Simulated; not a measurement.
# P2Fe2Se6, PBE: a self-consistent calculation at fixed positions

Program: an electronic-structure code (development build), plane waves with its own PAW datasets. The cell is strained, with displaced atoms. It was generated, and needn't be a real material.

## Input

Lengths are in Å, energies in eV and positions fractional. Keys for the starting density, mixing and convergence are left out.

```yaml
crystal:
  lattice:
    - [6.49897, -0.115836, 0.02929]
    - [-3.349803, 5.468997, -0.101877]
    - [-3.252068, 1.755498, 6.655141]
  atoms:
    - { symbol: P, position: [0.548757, 0.436927, 0.673097] }
    - { symbol: Fe, position: [0.848785, 0.174669, 0.497111] }
    - { symbol: Fe, position: [0.167545, 0.839419, 0.500011] }
    - { symbol: Se, position: [0.575057, 0.057364, 0.752394] }
    - { symbol: Se, position: [0.946347, 0.754773, 0.755269] }
    - { symbol: Se, position: [0.236654, 0.439845, 0.74044] }
    - { symbol: P, position: [0.443347, 0.561517, 0.335502] }
    - { symbol: Se, position: [0.402222, 0.904234, 0.244535] }
    - { symbol: Se, position: [0.081777, 0.252549, 0.23755] }
    - { symbol: Se, position: [0.739386, 0.594965, 0.234029] }
kpoints:
  mp_grid: { grid: [4, 4, 3], shift: [0.5, 0.5, 0.0] }
magnetization:
  spin_polarized: false
scf:
  occupations: { method: fermi_dirac }
  lower_state_search: "off"
hamiltonian:
  pseudopotentials: { kind: paw }
  xc: pbe
basis:
  ecutwfc: 420
```

## Result

- Free energy: -43285.6896 eV per cell, -4328.5690 eV per atom (its zero depends on the PAW datasets)
- Energy extrapolated to zero smearing: -43285.5274 eV per cell
- Valence electrons: 138
- k-points at the start of the run: 24
- Spin: not polarised

Electrons near each atom are the smooth valence density's integral over a sphere (radii in Å: P 1.39, Fe 1.40, Se 1.40). The spheres may overlap, only waves up to 11 Å⁻¹ are summed, and the values aren't ionic charges.

| Atom | Electrons |
|---|---|
| P 1 | 4.74 |
| Fe 2 | 15.12 |
| Fe 3 | 15.30 |
| Se 4 | 14.90 |
| Se 5 | 14.94 |
| Se 6 | 14.95 |
| P 7 | 5.12 |
| Se 8 | 15.08 |
| Se 9 | 15.05 |
| Se 10 | 14.97 |

Long-wave Fourier components of the smooth valence density, as its integral over the cell times exp(-iG·r), in electrons:

| h k l | d, Å | Re | Im |
|---|---|---|---|
| 0 0 1 | 6.696 | -30.6 | -0.10 |
| 1 -1 -1 | 5.414 | 7.74 | 4.21 |
| 1 0 0 | 5.276 | 10.4 | -4.85 |
| 0 1 0 | 5.263 | 7.84 | 4.98 |
| 1 -1 0 | 4.981 | -11.4 | 3.09 |
| 1 0 -1 | 4.830 | -11.5 | 0.72 |
| 0 1 1 | 4.699 | -10.7 | 1.74 |
| 0 1 -1 | 3.739 | -9.70 | 0.57 |
| 1 -1 -2 | 3.713 | -9.09 | -0.21 |
| 1 0 1 | 3.686 | -10.3 | 3.91 |
| 0 0 2 | 3.348 | -46.6 | -4.67 |
| 1 -1 1 | 3.313 | 12.1 | -6.08 |
| 1 0 -2 | 3.255 | 13.5 | 2.85 |
| 2 -1 -1 | 3.248 | -8.37 | -0.82 |

This state isn't known to be the ground state.
